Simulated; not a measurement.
# Pt4Tb2, r2SCAN: a self-consistent calculation at fixed positions

Program: an electronic-structure code (development build), plane waves with its own PAW datasets. The cell is a known structure type with other elements put in, then strained and with its atoms displaced. It was generated, and needn't be a real material.

## Input

Lengths are in Å, energies in eV and positions fractional. Keys for the starting density, mixing and convergence are left out.

```yaml
crystal:
  lattice:
    - [-0.018289, 4.052249, 3.966143]
    - [3.771404, 0.079137, 3.868717]
    - [3.79434, 3.977758, 0.056202]
  atoms:
    - { symbol: Pt, position: [0.614091, 0.617163, 0.633225] }
    - { symbol: Pt, position: [0.139118, 0.617245, 0.64091] }
    - { symbol: Pt, position: [0.620888, 0.636801, 0.11726] }
    - { symbol: Pt, position: [0.634599, 0.114038, 0.634401] }
    - { symbol: Tb, position: [0.03901, 0.984833, 0.983958] }
    - { symbol: Tb, position: [0.251763, 0.242077, 0.244289] }
kpoints:
  mp_grid: { grid: [4, 4, 4], shift: [0.5, 0.5, 0.5] }
magnetization:
  spin_polarized: false
scf:
  occupations: { method: fermi_dirac }
  lower_state_search: standard
hamiltonian:
  pseudopotentials: { kind: paw }
  xc: r2scan
basis:
  ecutwfc: 500
```

## Result

- Free energy: -70056.4660 eV per cell, -11676.0777 eV per atom (its zero depends on the PAW datasets)
- Energy extrapolated to zero smearing: -70056.3055 eV per cell
- Valence electrons: 110
- k-points at the start of the run: 32
- Spin: not polarised

Electrons near each atom are the smooth valence density's integral over a sphere (radii in Å: Pt 1.40, Tb 1.40). The spheres may overlap, only waves up to 11 Å⁻¹ are summed, and the values aren't ionic charges.

| Atom | Electrons |
|---|---|
| Pt 1 | 17.09 |
| Pt 2 | 17.09 |
| Pt 3 | 17.10 |
| Pt 4 | 17.11 |
| Tb 5 | 16.81 |
| Tb 6 | 16.80 |

Long-wave Fourier components of the smooth valence density, as the integral over the cell of the density times exp(-iG·r), in electrons:

| h k l | d, Å | Re | Im |
|---|---|---|---|
| 1 0 0 | 4.555 | -7.36 | 0.64 |
| 1 1 1 | 4.526 | -9.11 | -3.57 |
| 0 0 1 | 4.445 | -2.30 | 9.48 |
| 0 1 0 | 4.409 | -4.29 | 7.27 |
| 1 0 1 | 3.973 | 0.01 | -2.52 |
| 1 1 0 | 3.887 | 1.19 | -2.49 |
| 0 1 1 | 3.792 | -0.72 | 1.48 |
| 2 1 1 | 2.834 | 21.8 | -2.41 |
| 1 1 2 | 2.745 | 21.0 | -2.31 |
| 1 -1 0 | 2.741 | 20.9 | -0.42 |
| 1 0 -1 | 2.729 | 20.6 | -2.89 |
| 0 1 -1 | 2.726 | 21.3 | 2.51 |
| 1 2 1 | 2.700 | 21.0 | -1.09 |
| 2 0 1 | 2.408 | 23.2 | 14.9 |

This state isn't known to be the ground state. Spin polarisation was switched off, and a magnetic state may lie much lower.
